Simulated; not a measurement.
# Al6Si4Tb4, PBE: a self-consistent calculation at fixed positions

Program: an electronic-structure code (development build), plane waves with its own PAW datasets. The cell is disordered. It was generated, and needn't be a real material.

## Input

Lengths are in Å, energies in eV and positions fractional. Keys for the starting density, mixing and convergence are left out.

```yaml
crystal:
  lattice:
    - [6.839955, -0.040174, -0.816711]
    - [-1.638199, 6.747703, -0.239392]
    - [0.210482, -0.099853, 6.339085]
  atoms:
    - { symbol: Al, position: [0.197725, 0.28586, 0.189194] }
    - { symbol: Al, position: [0.570475, 0.225638, 0.487288] }
    - { symbol: Al, position: [0.810759, 0.146906, 0.236685] }
    - { symbol: Al, position: [0.573849, 0.878393, 0.852264] }
    - { symbol: Al, position: [0.229251, 0.122667, 0.577977] }
    - { symbol: Al, position: [0.244124, 0.791359, 0.669053] }
    - { symbol: Si, position: [0.698615, 0.533858, 0.341969] }
    - { symbol: Si, position: [0.027835, 0.725838, 0.350592] }
    - { symbol: Si, position: [0.294679, 0.5749, 0.93989] }
    - { symbol: Si, position: [0.968686, 0.482943, 0.063429] }
    - { symbol: Tb, position: [0.991264, 0.901835, 0.962464] }
    - { symbol: Tb, position: [0.983356, 0.399837, 0.619252] }
    - { symbol: Tb, position: [0.469305, 0.822316, 0.304008] }
    - { symbol: Tb, position: [0.547054, 0.303418, 0.943276] }
kpoints:
  mp_grid: { grid: [3, 3, 3], shift: [0.5, 0.0, 0.5] }
magnetization:
  spin_polarized: false
scf:
  occupations: { method: fermi_dirac }
  lower_state_search: "off"
hamiltonian:
  pseudopotentials: { kind: paw }
  xc: pbe
basis:
  ecutwfc: 420
```

## Result

- Free energy: -45522.3531 eV per cell, -3251.5966 eV per atom (its zero depends on the PAW datasets)
- Energy extrapolated to zero smearing: -45520.7731 eV per cell
- Valence electrons: 110
- k-points at the start of the run: 14
- Spin: not polarised

Electrons near each atom are the smooth valence density's integral over a sphere (radii in Å: Al 1.40, Si 1.40, Tb 1.40). The spheres may overlap, only waves up to 11 Å⁻¹ are summed, and the values aren't ionic charges.

| Atom | Electrons |
|---|---|
| Al 1 | 2.17 |
| Al 2 | 2.39 |
| Al 3 | 2.22 |
| Al 4 | 2.11 |
| Al 5 | 2.21 |
| Al 6 | 2.62 |
| Si 7 | 3.44 |
| Si 8 | 3.59 |
| Si 9 | 3.56 |
| Si 10 | 3.61 |
| Tb 11 | 16.97 |
| Tb 12 | 17.09 |
| Tb 13 | 17.00 |
| Tb 14 | 17.00 |

Long-wave Fourier components of the smooth valence density, as its integral over the cell times exp(-iG·r), in electrons:

| h k l | d, Å | Re | Im |
|---|---|---|---|
| 0 1 0 | 6.730 | -2.62 | -0.05 |
| 1 0 0 | 6.660 | 3.12 | 1.87 |
| 0 0 1 | 6.300 | 13.4 | 0.61 |
| 1 -1 0 | 5.437 | -13.4 | -5.17 |
| 1 0 -1 | 4.829 | -2.76 | -15.0 |
| 0 1 -1 | 4.795 | -8.67 | 7.94 |
| 0 1 1 | 4.426 | 29.3 | -11.9 |
| 1 0 1 | 4.360 | -5.06 | 21.3 |
| 1 1 0 | 4.248 | 4.67 | -2.30 |
| 1 -1 -1 | 4.154 | 12.3 | -24.5 |
| 1 -1 1 | 4.079 | 32.1 | -21.0 |
| 1 1 -1 | 3.728 | 36.0 | 27.2 |
| 0 2 0 | 3.365 | -9.65 | 39.5 |
| 1 1 1 | 3.347 | 12.3 | 29.7 |

This state isn't known to be the ground state.
